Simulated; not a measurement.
# KZn4P3Cd, PBE: a self-consistent calculation at fixed positions

Program: an electronic-structure code (development build), plane waves with its own PAW datasets. The cell is a crystal's, with a point defect. It was generated, and needn't be a real material.

## Input

Lengths are in Å, energies in eV and positions fractional. Keys for the starting density, mixing and convergence are left out.

```yaml
crystal:
  lattice:
    - [4.199604, 0.096897, 0.081094]
    - [-2.015886, 3.627335, -0.080761]
    - [0.172473, -2.581314, 11.476562]
  atoms:
    - { symbol: K, position: [0.491147, 0.010924, 0.499236] }
    - { symbol: Zn, position: [0.307818, 0.609981, 0.909074] }
    - { symbol: Zn, position: [0.683587, 0.390303, 0.091869] }
    - { symbol: Zn, position: [0.083295, 0.163384, 0.261412] }
    - { symbol: Zn, position: [0.912361, 0.82032, 0.739924] }
    - { symbol: P, position: [0.226368, 0.464717, 0.705222] }
    - { symbol: P, position: [0.747879, 0.525594, 0.302682] }
    - { symbol: P, position: [0.019483, 0.013309, 0.998875] }
    - { symbol: Cd, position: [0.725043, 0.225839, 0.815833] }
kpoints:
  mp_grid: { grid: [5, 5, 2], shift: [0.0, 0.0, 0.0] }
magnetization:
  spin_polarized: false
scf:
  occupations: { method: fermi_dirac }
  lower_state_search: "off"
hamiltonian:
  pseudopotentials: { kind: paw }
  xc: pbe
basis:
  ecutwfc: 420
```

## Result

- Free energy: -25333.5874 eV per cell, -2814.8430 eV per atom (its zero depends on the PAW datasets)
- Energy extrapolated to zero smearing: -25333.5417 eV per cell
- Valence electrons: 92
- k-points at the start of the run: 26
- Spin: not polarised

Electrons near each atom are the smooth valence density's integral over a sphere (radii in Å: K 1.40, Zn 1.40, P 1.39, Cd 1.40). The spheres may overlap, only waves up to 11 Å⁻¹ are summed, and the values aren't ionic charges.

| Atom | Electrons |
|---|---|
| K 1 | 7.87 |
| Zn 2 | 11.58 |
| Zn 3 | 11.18 |
| Zn 4 | 11.19 |
| Zn 5 | 11.79 |
| P 6 | 4.78 |
| P 7 | 4.51 |
| P 8 | 4.43 |
| Cd 9 | 19.28 |

Long-wave Fourier components of the smooth valence density, as its integral over the cell times exp(-iG·r), in electrons:

| h k l | d, Å | Re | Im |
|---|---|---|---|
| 0 0 1 | 11.441 | 19.1 | 17.7 |
| 0 0 2 | 5.720 | -19.5 | 13.6 |
| 0 0 3 | 3.814 | -12.5 | -5.32 |
| 1 0 0 | 3.705 | 3.52 | 14.4 |
| 0 1 -1 | 3.660 | -5.43 | -7.04 |
| 1 0 -1 | 3.615 | 9.20 | 7.17 |
| 0 1 0 | 3.574 | 0.11 | -15.0 |
| 1 -1 0 | 3.535 | -7.27 | -1.59 |
| 1 -1 1 | 3.528 | -8.27 | -13.7 |
| 1 0 1 | 3.440 | -8.77 | 4.01 |
| 0 1 -2 | 3.405 | -5.79 | 7.17 |
| 1 -1 -1 | 3.245 | 0.25 | 14.2 |
| 1 0 -2 | 3.237 | -23.0 | -9.04 |
| 1 -1 2 | 3.229 | -25.1 | -10.7 |

This state isn't known to be the ground state.
